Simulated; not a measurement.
# Si4Bi4, a composed functional: a self-consistent calculation at fixed positions

Program: an electronic-structure code (development build), plane waves with its own PAW datasets. The cell is a known structure type with other elements put in, at an estimated volume, with no exact symmetry. It was generated, and needn't be a real material.

## Input

Lengths are in Å, energies in eV and positions fractional. Keys for the starting density, mixing and convergence are left out.

```yaml
crystal:
  lattice:
    - [8.25900223, -0.01721145, 0.06054864]
    - [-0.00834666, 3.92774451, 0.00694882]
    - [0.04371089, 0.01034445, 5.98224632]
  atoms:
    - { symbol: Si, position: [0.033992, 0.329397, 0.588409] }
    - { symbol: Si, position: [0.440621, 0.745856, 0.099478] }
    - { symbol: Si, position: [0.506695, 0.269537, 0.857567] }
    - { symbol: Si, position: [0.975862, 0.770948, 0.417028] }
    - { symbol: Bi, position: [0.186264, 0.25506, 0.081449] }
    - { symbol: Bi, position: [0.321437, 0.79377, 0.634305] }
    - { symbol: Bi, position: [0.694581, 0.295905, 0.357332] }
    - { symbol: Bi, position: [0.810393, 0.788492, 0.875792] }
kpoints:
  mp_grid: { grid: [2, 5, 3], shift: [0.0, 0.5, 0.5] }
magnetization:
  spin_polarized: false
scf:
  occupations: { method: fermi_dirac }
  lower_state_search: "off"
hamiltonian:
  pseudopotentials: { kind: paw }
  xc: { exchange: pbe, correlation: none }
basis:
  ecutwfc: 420
```

## Result

- Free energy: -51505.3986 eV per cell, -6438.1748 eV per atom (its zero depends on the PAW datasets)
- Energy extrapolated to zero smearing: -51505.3014 eV per cell
- Valence electrons: 76
- k-points at the start of the run: 16
- Spin: not polarised

Electrons near each atom are the smooth valence density's integral over a sphere (radii in Å: Si 1.40, Bi 1.40). The spheres may overlap, only waves up to 11 Å⁻¹ are summed, and the values aren't ionic charges.

| Atom | Electrons |
|---|---|
| Si 1 | 3.50 |
| Si 2 | 3.27 |
| Si 3 | 3.30 |
| Si 4 | 3.50 |
| Bi 5 | 12.81 |
| Bi 6 | 12.84 |
| Bi 7 | 12.74 |
| Bi 8 | 12.73 |

Long-wave Fourier components of the smooth valence density, as its integral over the cell times exp(-iG·r), in electrons:

| h k l | d, Å | Re | Im |
|---|---|---|---|
| 1 0 0 | 8.258 | -0.07 | -0.65 |
| 0 0 1 | 5.982 | 2.82 | 2.88 |
| 1 0 1 | 4.878 | 8.29 | -2.43 |
| 1 0 -1 | 4.811 | 1.73 | -1.62 |
| 2 0 0 | 4.129 | -21.7 | 2.11 |
| 0 1 0 | 3.928 | 0.98 | -0.01 |
| 1 -1 0 | 3.553 | 0.57 | -1.40 |
| 1 1 0 | 3.541 | -0.20 | -3.01 |
| 2 0 1 | 3.422 | -18.6 | -1.21 |
| 2 0 -1 | 3.375 | 13.1 | -1.60 |
| 0 1 1 | 3.288 | -18.1 | 2.85 |
| 0 1 -1 | 3.278 | 21.0 | -6.53 |
| 1 1 1 | 3.060 | -19.8 | 0.41 |
| 1 -1 1 | 3.059 | 19.1 | 5.52 |

This state isn't known to be the ground state.
